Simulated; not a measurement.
# B2TmIn2Se3, a composed functional: a self-consistent calculation at fixed positions

Program: an electronic-structure code (development build), plane waves with its own PAW datasets. The cell is a stack of two films. It was generated, and needn't be a real material.

## Input

Lengths are in Å, energies in eV and positions fractional. Keys for the starting density, mixing and convergence are left out.

```yaml
crystal:
  lattice:
    - [3.637135, -0.008647, 0.027436]
    - [1.828265, -4.101654, 0.037706]
    - [0.088603, -0.069051, 11.738515]
  atoms:
    - { symbol: B, position: [0.162241, 0.699808, 0.079399] }
    - { symbol: B, position: [0.518338, 0.779499, 0.117438] }
    - { symbol: Tm, position: [0.870739, 0.263411, 0.113979] }
    - { symbol: In, position: [0.708461, 0.721697, 0.416409] }
    - { symbol: Se, position: [0.779372, 0.773967, 0.662458] }
    - { symbol: Se, position: [0.429659, 0.416631, 0.752119] }
    - { symbol: In, position: [0.15061, 0.002248, 0.861981] }
    - { symbol: Se, position: [0.112568, 0.028052, 0.302434] }
kpoints:
  mp_grid: { grid: [5, 5, 2], shift: [0.5, 0.5, 0.5] }
magnetization:
  spin_polarized: false
scf:
  occupations: { method: cold, width: 0.1972 }
  lower_state_search: standard
hamiltonian:
  pseudopotentials: { kind: paw }
  xc: { exchange: r2scan, correlation: pbesol }
basis:
  ecutwfc: 500
```

## Result

- Free energy: -40937.5300 eV per cell, -5117.1912 eV per atom (its zero depends on the PAW datasets)
- Energy extrapolated to zero smearing: -40937.5305 eV per cell
- Valence electrons: 103
- k-points at the start of the run: 25
- Spin: not polarised

Electrons near each atom are the smooth valence density's integral over a sphere (radii in Å: B 1.15, Tm 1.40, In 1.40, Se 1.40). The spheres may overlap, only waves up to 11 Å⁻¹ are summed, and the values aren't ionic charges.

| Atom | Electrons |
|---|---|
| B 1 | 2.94 |
| B 2 | 3.02 |
| Tm 3 | 21.32 |
| In 4 | 11.42 |
| Se 5 | 15.00 |
| Se 6 | 15.09 |
| In 7 | 11.40 |
| Se 8 | 15.28 |

Long-wave Fourier components of the smooth valence density, as its integral over the cell times exp(-iG·r), in electrons:

| h k l | d, Å | Re | Im |
|---|---|---|---|
| 0 0 1 | 11.737 | 5.79 | -0.59 |
| 0 0 2 | 5.869 | -23.9 | -8.08 |
| 0 1 0 | 4.097 | 9.39 | -1.35 |
| 0 0 3 | 3.912 | 3.86 | -27.5 |
| 0 1 1 | 3.882 | -10.6 | -36.2 |
| 0 1 -1 | 3.854 | 12.0 | -11.9 |
| 0 1 2 | 3.378 | -11.3 | 18.7 |
| 0 1 -2 | 3.341 | 6.42 | -8.55 |
| 1 1 0 | 3.330 | 12.1 | -18.6 |
| 1 0 0 | 3.318 | 14.0 | 11.0 |
| 1 1 1 | 3.219 | -4.64 | -19.3 |
| 1 0 1 | 3.201 | 13.1 | -25.4 |
| 1 1 -1 | 3.188 | 47.2 | 0.28 |
| 1 0 -1 | 3.186 | 4.38 | 12.3 |

This state isn't known to be the ground state.
